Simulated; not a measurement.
# Ti2NiAs2O8, r2SCAN: a self-consistent calculation at fixed positions

Program: an electronic-structure code (development build), plane waves with its own PAW datasets. The cell is a known structure type with other elements put in, at an estimated volume. It was generated, and needn't be a real material.

## Input

Lengths are in Å, energies in eV and positions fractional. Keys for the starting density, mixing and convergence are left out.

```yaml
crystal:
  lattice:
    - [4.9992864, 0.0, 0.0]
    - [0.46246855, 6.61355453, 0.0]
    - [-1.99207329, -1.73075498, 4.48707059]
  atoms:
    - { symbol: Ti, position: [0.2285, 0.1858, 0.7347] }
    - { symbol: Ti, position: [0.7715, 0.8142, 0.2653] }
    - { symbol: Ni, position: [0.5, 0.5, 0.5] }
    - { symbol: As, position: [0.8652, 0.275, 0.1384] }
    - { symbol: As, position: [0.1348, 0.725, 0.8616] }
    - { symbol: O, position: [0.1774, 0.3353, 0.1255] }
    - { symbol: O, position: [0.8226, 0.6647, 0.8745] }
    - { symbol: O, position: [0.9097, 0.1217, 0.3352] }
    - { symbol: O, position: [0.0903, 0.8783, 0.6648] }
    - { symbol: O, position: [0.6455, 0.1573, 0.8019] }
    - { symbol: O, position: [0.3545, 0.8427, 0.1981] }
    - { symbol: O, position: [0.728, 0.5055, 0.292] }
    - { symbol: O, position: [0.272, 0.4945, 0.708] }
kpoints:
  mp_grid: { grid: [4, 3, 4], shift: [0.5, 0.5, 0.0] }
magnetization:
  spin_polarized: false
scf:
  occupations: { method: fermi_dirac }
  lower_state_search: "off"
hamiltonian:
  pseudopotentials: { kind: paw }
  xc: r2scan
basis:
  ecutwfc: 500
```

## Result

- Free energy: -25130.6659 eV per cell, -1933.1281 eV per atom (its zero depends on the PAW datasets)
- Energy extrapolated to zero smearing: -25130.5263 eV per cell
- Valence electrons: 120
- k-points at the start of the run: 24
- Spin: not polarised

Electrons near each atom are the smooth valence density's integral over a sphere (radii in Å: Ti 1.40, Ni 1.38, As 1.40, O 0.95). The spheres may overlap, only waves up to 11 Å⁻¹ are summed, and the values aren't ionic charges.

| Atom | Electrons |
|---|---|
| Ti 1 | 11.34 |
| Ti 2 | 11.34 |
| Ni 3 | 18.29 |
| As 4 | 17.54 |
| As 5 | 17.54 |
| O 6 | 5.89 |
| O 7 | 5.89 |
| O 8 | 5.97 |
| O 9 | 5.97 |
| O 10 | 5.95 |
| O 11 | 5.95 |
| O 12 | 5.91 |
| O 13 | 5.91 |

Long-wave Fourier components of the smooth valence density, as its integral over the cell times exp(-iG·r), in electrons:

| h k l | d, Å | Re | Im |
|---|---|---|---|
| 0 1 0 | 6.170 | -15.4 | 0.00 |
| 1 0 0 | 4.605 | 8.33 | 0.00 |
| 0 0 1 | 4.487 | 0.62 | 0.00 |
| 0 1 -1 | 4.475 | 14.6 | 0.00 |
| 1 0 -1 | 4.094 | -8.82 | 0.00 |
| 1 1 -1 | 3.910 | 8.66 | 0.00 |
| 1 -1 0 | 3.837 | 12.1 | 0.00 |
| 1 1 0 | 3.559 | 18.5 | 0.00 |
| 0 1 1 | 3.132 | 3.78 | 0.00 |
| 0 2 -1 | 3.120 | -52.5 | 0.00 |
| 0 2 0 | 3.085 | -13.9 | 0.00 |
| 1 -1 -1 | 3.066 | -43.9 | 0.00 |
| 1 2 -1 | 2.843 | 17.8 | 0.00 |
| 1 -1 1 | 2.787 | -9.39 | 0.00 |

This state isn't known to be the ground state.
